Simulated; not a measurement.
# In3Rh3Sm3, PBE +U: a self-consistent calculation at fixed positions

Program: an electronic-structure code (development build), plane waves with its own PAW datasets. The cell matches entry 1534768 of the Crystallography Open Database, at 0.961 times its volume per atom.

## Input

Lengths are in Å, energies in eV and positions fractional. Keys for the starting density, mixing and convergence are left out.

```yaml
crystal:
  lattice:
    - [7.41077468, 0.0, 0.0]
    - [-3.70538734, 6.41791463, 0.0]
    - [0.0, 0.0, 3.92304363]
  atoms:
    - { symbol: In, position: [0.74758, 0.0, 0.0] }
    - { symbol: In, position: [0.25242, 0.25242, 0.0] }
    - { symbol: In, position: [0.0, 0.74758, 0.0] }
    - { symbol: Rh, position: [0.0, 0.0, 0.5], spin: 1.0 }
    - { symbol: Rh, position: [0.3333, 0.6667, 0.0], spin: -1.0 }
    - { symbol: Rh, position: [0.6667, 0.3333, 0.0], spin: 1.0 }
    - { symbol: Sm, position: [0.40915, 0.0, 0.5], spin: -5.0 }
    - { symbol: Sm, position: [0.59085, 0.59085, 0.5], spin: 5.0 }
    - { symbol: Sm, position: [0.0, 0.40915, 0.5], spin: -5.0 }
kpoints:
  mp_grid: { grid: [3, 3, 5], shift: [0.0, 0.0, 0.0] }
magnetization:
  spin_polarized: true
scf:
  occupations: { method: fermi_dirac, width: 0.0762 }
hamiltonian:
  pseudopotentials: { kind: paw }
  xc: pbe
  hubbard:
    projectors: all-electron-ortho-atomic
    sites:
      - { species: Rh, l: d, u_eff: 1.82 }
      - { species: Sm, l: f, u_eff: 4.28 }
basis:
  ecutwfc: 420
```

## Result

- Free energy: -60734.8003 eV per cell, -6748.3111 eV per atom (its zero depends on the PAW datasets)
- Energy extrapolated to zero smearing: -60734.7112 eV per cell
- Valence electrons: 138
- k-points at the start of the run: 15
- Spin: collinear
- Total spin moment of the cell: about -5.8 μB

Electrons near each atom are the smooth valence density's integral over a sphere (radii in Å: In 1.40, Rh 1.40, Sm 1.40). The spheres may overlap, only waves up to 11 Å⁻¹ are summed, and the values aren't ionic charges. The spin moments are the program's own, from other spheres that don't overlap.

| Atom | Electrons | Spin moment, μB |
|---|---|---|
| In 1 | 11.66 | 0.00 |
| In 2 | 11.66 | -0.01 |
| In 3 | 11.66 | -0.01 |
| Rh 4 | 16.49 | 0.00 |
| Rh 5 | 16.39 | 0.04 |
| Rh 6 | 16.39 | 0.04 |
| Sm 7 | 13.87 | -5.60 |
| Sm 8 | 13.88 | 5.60 |
| Sm 9 | 13.87 | -5.59 |

Long-wave Fourier components of the smooth valence density, as its integral over the cell times exp(-iG·r), in electrons:

| h k l | d, Å | Re | Im |
|---|---|---|---|
| 1 0 0 | 6.418 | 1.63 | 0.00 |
| 1 -1 0 | 6.418 | 1.61 | 0.00 |
| 0 1 0 | 6.418 | 1.63 | 0.00 |
| 0 0 1 | 3.923 | 8.02 | 0.00 |
| 2 -1 0 | 3.705 | 15.3 | 2.73 |
| 1 1 0 | 3.705 | 15.3 | -2.74 |
| 1 -2 0 | 3.705 | 15.3 | -2.73 |
| 1 0 1 | 3.347 | -8.96 | 0.00 |
| 1 0 -1 | 3.347 | -8.96 | 0.00 |
| 1 -1 1 | 3.347 | -8.98 | 0.00 |
| 1 -1 -1 | 3.347 | -8.98 | 0.00 |
| 0 1 1 | 3.347 | -8.96 | 0.00 |
| 0 1 -1 | 3.347 | -8.96 | 0.00 |
| 2 0 0 | 3.209 | 9.06 | 0.00 |

This state isn't known to be the ground state. An open f shell has many self-consistent states, and a run often ends in a higher one.
